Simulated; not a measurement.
# Cl3Br10Pb4, PBE: a self-consistent calculation at fixed positions

Program: an electronic-structure code (development build), plane waves with its own PAW datasets. The cell is a crystal's, with a point defect. It was generated, and needn't be a real material.

## Input

Lengths are in Å, energies in eV and positions fractional. Keys for the starting density, mixing and convergence are left out.

```yaml
crystal:
  lattice:
    - [0.058144, 8.227463, 0.074216]
    - [8.340624, 0.058144, 0.048951]
    - [4.157185, 4.078825, -7.319383]
  atoms:
    - { symbol: Cl, position: [0.260335, 0.248864, 0.504855] }
    - { symbol: Cl, position: [0.762534, 0.753016, 0.50214] }
    - { symbol: Br, position: [0.99238, 0.012928, 0.987288] }
    - { symbol: Br, position: [0.497937, 0.507196, 0.000444] }
    - { symbol: Pb, position: [0.649349, 0.146502, 0.002219] }
    - { symbol: Pb, position: [0.166707, 0.338268, 0.991828] }
    - { symbol: Pb, position: [0.327654, 0.841114, 0.006244] }
    - { symbol: Pb, position: [0.836113, 0.659121, 0.010322] }
    - { symbol: Br, position: [0.046446, 0.541868, 0.25903] }
    - { symbol: Br, position: [0.540354, 0.701981, 0.263113] }
    - { symbol: Br, position: [0.703582, 0.213264, 0.261873] }
    - { symbol: Br, position: [0.210037, 0.028998, 0.260069] }
    - { symbol: Br, position: [0.461914, 0.290874, 0.739261] }
    - { symbol: Br, position: [0.978138, 0.45732, 0.727087] }
    - { symbol: Br, position: [0.791096, 0.97389, 0.738845] }
    - { symbol: Br, position: [0.289461, 0.791293, 0.739671] }
    - { symbol: Cl, position: [0.540306, 0.028948, 0.636972] }
kpoints:
  mp_grid: { grid: [3, 3, 3], shift: [0.0, 0.5, 0.0] }
magnetization:
  spin_polarized: false
scf:
  occupations: { method: fermi_dirac }
  lower_state_search: "off"
hamiltonian:
  pseudopotentials: { kind: paw }
  xc: pbe
total_charge: 2
basis:
  ecutwfc: 420
```

## Result

- Free energy: -78708.8029 eV per cell, -4629.9296 eV per atom (its zero depends on the PAW datasets)
- Energy extrapolated to zero smearing: -78708.4400 eV per cell
- Valence electrons: 145
- k-points at the start of the run: 14
- Spin: not polarised

Electrons near each atom are the smooth valence density's integral over a sphere (radii in Å: Cl 1.28, Br 1.40, Pb 1.40). The spheres may overlap, only waves up to 11 Å⁻¹ are summed, and the values aren't ionic charges.

| Atom | Electrons |
|---|---|
| Cl 1 | 5.87 |
| Cl 2 | 5.87 |
| Br 3 | 5.97 |
| Br 4 | 5.94 |
| Pb 5 | 11.75 |
| Pb 6 | 11.78 |
| Pb 7 | 11.84 |
| Pb 8 | 11.78 |
| Br 9 | 5.93 |
| Br 10 | 5.93 |
| Br 11 | 5.89 |
| Br 12 | 5.91 |
| Br 13 | 5.95 |
| Br 14 | 5.84 |
| Br 15 | 5.90 |
| Br 16 | 5.94 |
| Cl 17 | 6.04 |

Long-wave Fourier components of the smooth valence density, as its integral over the cell times exp(-iG·r), in electrons:

| h k l | d, Å | Re | Im |
|---|---|---|---|
| 0 0 1 | 7.380 | 40.4 | 4.37 |
| 0 1 0 | 7.296 | 6.89 | -1.14 |
| 1 0 0 | 7.240 | -6.45 | -0.23 |
| 0 1 1 | 7.226 | 0.81 | 6.25 |
| 1 0 1 | 7.132 | 2.94 | -5.27 |
| 1 1 1 | 5.897 | -1.09 | -5.90 |
| 1 -1 0 | 5.816 | -6.98 | 0.05 |
| 1 1 0 | 4.654 | -17.2 | 4.09 |
| 1 -1 -1 | 4.578 | -5.32 | 3.28 |
| 1 1 2 | 4.561 | -10.7 | 6.68 |
| 1 -1 1 | 4.558 | -10.3 | -2.55 |
| 0 1 -1 | 4.259 | -4.74 | -3.25 |
| 1 0 -1 | 4.255 | 2.04 | 1.12 |
| 0 1 2 | 4.216 | 1.25 | -3.14 |

This state isn't known to be the ground state.
